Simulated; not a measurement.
# Sn8Ru2Li2, r2SCAN: a self-consistent calculation at fixed positions

Program: an electronic-structure code (development build), plane waves with its own PAW datasets. The cell is strained, with displaced atoms. It was generated, and needn't be a real material.

## Input

Lengths are in Å, energies in eV and positions fractional. Keys for the starting density, mixing and convergence are left out.

```yaml
crystal:
  lattice:
    - [-0.008924, 6.569374, 0.014093]
    - [6.569393, -0.008924, -0.01468]
    - [3.292608, 3.268346, -5.515882]
  atoms:
    - { symbol: Sn, position: [0.676262, 0.465142, 0.292097] }
    - { symbol: Sn, position: [0.518473, 0.016158, 0.281555] }
    - { symbol: Sn, position: [0.040524, 0.157483, 0.301327] }
    - { symbol: Sn, position: [0.211679, 0.717963, 0.306156] }
    - { symbol: Sn, position: [0.798806, 0.281147, 0.727818] }
    - { symbol: Sn, position: [0.01371, 0.816968, 0.702743] }
    - { symbol: Sn, position: [0.495584, 0.981878, 0.686189] }
    - { symbol: Sn, position: [0.284653, 0.421632, 0.719374] }
    - { symbol: Ru, position: [0.233991, 0.262637, 0.489523] }
    - { symbol: Ru, position: [0.748309, 0.720383, 0.479462] }
    - { symbol: Li, position: [0.999492, 0.034879, 0.005342] }
    - { symbol: Li, position: [0.482069, 0.520942, 0.002634] }
kpoints:
  mp_grid: { grid: [3, 3, 3], shift: [0.5, 0.5, 0.5] }
magnetization:
  spin_polarized: false
scf:
  occupations: { method: fermi_dirac }
  lower_state_search: "off"
hamiltonian:
  pseudopotentials: { kind: paw }
  xc: r2scan
basis:
  ecutwfc: 500
```

## Result

- Free energy: -60500.1713 eV per cell, -5041.6809 eV per atom (its zero depends on the PAW datasets)
- Energy extrapolated to zero smearing: -60500.1111 eV per cell
- Valence electrons: 150
- k-points at the start of the run: 14
- Spin: not polarised

Electrons near each atom are the smooth valence density's integral over a sphere (radii in Å: Sn 1.40, Ru 1.40, Li 1.40). The spheres may overlap, only waves up to 11 Å⁻¹ are summed, and the values aren't ionic charges.

| Atom | Electrons |
|---|---|
| Sn 1 | 12.41 |
| Sn 2 | 12.46 |
| Sn 3 | 12.49 |
| Sn 4 | 12.45 |
| Sn 5 | 12.36 |
| Sn 6 | 12.41 |
| Sn 7 | 12.39 |
| Sn 8 | 12.48 |
| Ru 9 | 15.67 |
| Ru 10 | 15.22 |
| Li 11 | 3.03 |
| Li 12 | 2.80 |

Long-wave Fourier components of the smooth valence density, as the integral over the cell of the density times exp(-iG·r), in electrons:

| h k l | d, Å | Re | Im |
|---|---|---|---|
| 0 1 1 | 5.655 | 3.50 | -1.93 |
| 1 0 0 | 5.655 | -0.48 | -4.24 |
| 1 0 1 | 5.634 | -0.67 | 6.95 |
| 0 1 0 | 5.633 | 4.36 | -7.40 |
| 0 0 1 | 5.516 | -47.0 | -2.63 |
| 1 -1 0 | 4.652 | 7.99 | -2.25 |
| 1 1 1 | 4.639 | 3.44 | -2.48 |
| 1 -1 -1 | 3.567 | -9.42 | 4.05 |
| 1 1 2 | 3.550 | -14.0 | 0.72 |
| 1 1 0 | 3.550 | -9.00 | -1.66 |
| 1 -1 1 | 3.545 | -16.1 | 0.19 |
| 0 2 1 | 3.285 | -5.47 | -5.04 |
| 2 0 1 | 3.285 | -3.21 | 6.70 |
| 0 1 2 | 3.215 | -5.91 | 1.11 |

This state isn't known to be the ground state.
